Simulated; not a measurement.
# MgPtLi, PBE with spin-orbit coupling: a self-consistent calculation at fixed positions

Program: an electronic-structure code (development build), plane waves with its own PAW datasets. The cell is a crystal's, with a point defect. It was generated, and needn't be a real material.

## Input

Lengths are in Å, energies in eV and positions fractional. Keys for the starting density, mixing and convergence are left out.

```yaml
crystal:
  lattice:
    - [0.038316, 3.21733, 3.250539]
    - [3.234776, 0.053368, 3.235487]
    - [3.247914, 3.215417, 0.040229]
  atoms:
    - { symbol: Mg, position: [0.536484, 0.502053, 0.487116] }
    - { symbol: Pt, position: [0.246184, 0.240125, 0.224257] }
    - { symbol: Li, position: [0.759185, 0.725625, 0.737659] }
kpoints:
  mp_grid: { grid: [5, 5, 5], shift: [0.5, 0.0, 0.5] }
magnetization:
  noncollinear: true
  spin_orbit: true
scf:
  occupations: { method: fermi_dirac }
hamiltonian:
  pseudopotentials: { kind: paw_fr }
  xc: pbe
basis:
  ecutwfc: 420
```

## Result

- Free energy: -14686.4439 eV per cell, -4895.4813 eV per atom (its zero depends on the PAW datasets)
- Energy extrapolated to zero smearing: -14686.4245 eV per cell
- Valence electrons: 31
- k-points at the start of the run: 63
- Spin: spinor wavefunctions, with every site's spin moment under 0.01 μB

Electrons near each atom are the smooth valence density's integral over a sphere (radii in Å: Mg 1.40, Pt 1.40, Li 1.40). The spheres may overlap, only waves up to 11 Å⁻¹ are summed, and the values aren't ionic charges.

| Atom | Electrons |
|---|---|
| Mg 1 | 9.02 |
| Pt 2 | 16.81 |
| Li 3 | 2.51 |

Long-wave Fourier components of the smooth valence density, as the integral over the cell of the density times exp(-iG·r), in electrons:

| h k l | d, Å | Re | Im |
|---|---|---|---|
| 1 1 1 | 3.759 | -10.5 | 11.8 |
| 1 0 0 | 3.700 | -7.01 | -9.08 |
| 0 0 1 | 3.697 | -5.71 | -11.3 |
| 0 1 0 | 3.676 | -7.16 | -10.7 |
| 1 1 0 | 3.223 | -6.27 | -2.95 |
| 0 1 1 | 3.222 | -5.79 | -2.50 |
| 1 0 1 | 3.189 | -5.89 | -3.24 |
| 1 2 1 | 2.287 | 15.2 | 1.83 |
| 2 1 1 | 2.286 | 14.9 | -0.08 |
| 1 1 2 | 2.285 | 15.0 | 3.02 |
| 1 0 -1 | 2.270 | 15.2 | -3.17 |
| 1 -1 0 | 2.249 | 15.2 | -1.94 |
| 0 1 -1 | 2.248 | 15.3 | -1.22 |
| 2 2 1 | 1.958 | -3.57 | -2.10 |

This state isn't known to be the ground state.
